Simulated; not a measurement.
# HgCl2, PBE: a self-consistent calculation at fixed positions

Program: an electronic-structure code (development build), plane waves with its own PAW datasets. The cell is a known structure type with other elements put in, at an estimated volume, with no exact symmetry. It was generated, and needn't be a real material. It carries a charge of -1 e.

## Input

Lengths are in Å, energies in eV and positions fractional. Keys for the starting density, mixing and convergence are left out.

```yaml
crystal:
  lattice:
    - [3.84402816, -0.09865991, 0.07045038]
    - [-2.00745562, 3.44587693, -0.08849693]
    - [0.16916626, -2.36233171, 6.36364532]
  atoms:
    - { symbol: Hg, position: [0.931352, 0.962026, 0.009412], spin: 0.3333 }
    - { symbol: Cl, position: [0.199515, 0.435891, 0.690405], spin: 0.3333 }
    - { symbol: Cl, position: [0.660761, 0.473588, 0.274339], spin: 0.3333 }
kpoints:
  mp_grid: { grid: [6, 6, 3], shift: [0.5, 0.5, 0.5] }
magnetization:
  spin_polarized: true
scf:
  occupations: { method: fermi_dirac, width: 0.0979 }
hamiltonian:
  pseudopotentials: { kind: paw }
  xc: pbe
basis:
  ecutwfc: 420
total_charge: -1.0
```

## Result

- Free energy: -15967.8079 eV per cell, -5322.6026 eV per atom (its zero depends on the PAW datasets)
- Energy extrapolated to zero smearing: -15967.7633 eV per cell
- Valence electrons: 35
- k-points at the start of the run: 54
- Spin: collinear, with every site's spin moment under 0.01 μB

Electrons near each atom are the smooth valence density's integral over a sphere (radii in Å: Hg 1.40, Cl 1.28). The spheres may overlap, only waves up to 11 Å⁻¹ are summed, and the values aren't ionic charges.

| Atom | Electrons |
|---|---|
| Hg 1 | 18.56 |
| Cl 2 | 6.21 |
| Cl 3 | 6.24 |

Long-wave Fourier components of the smooth valence density, as the integral over the cell of the density times exp(-iG·r), in electrons:

| h k l | d, Å | Re | Im |
|---|---|---|---|
| 0 0 1 | 6.323 | 14.5 | -1.34 |
| 0 1 -1 | 3.357 | 14.2 | 4.21 |
| 1 -1 0 | 3.334 | 15.2 | 2.91 |
| 1 -1 1 | 3.261 | 5.63 | -0.28 |
| 1 0 0 | 3.232 | 11.2 | 5.14 |
| 0 1 0 | 3.164 | 5.46 | 0.97 |
| 0 0 2 | 3.161 | 6.55 | -3.00 |
| 1 0 -1 | 3.078 | 4.86 | 3.85 |
| 0 1 -2 | 2.799 | 16.9 | 4.49 |
| 1 -1 -1 | 2.712 | 16.4 | 3.09 |
| 1 0 1 | 2.712 | 15.8 | 7.30 |
| 1 -1 2 | 2.598 | 12.4 | 1.38 |
| 0 1 1 | 2.492 | 12.0 | 2.59 |
| 1 0 -2 | 2.459 | 11.7 | 6.03 |

This state isn't known to be the ground state.
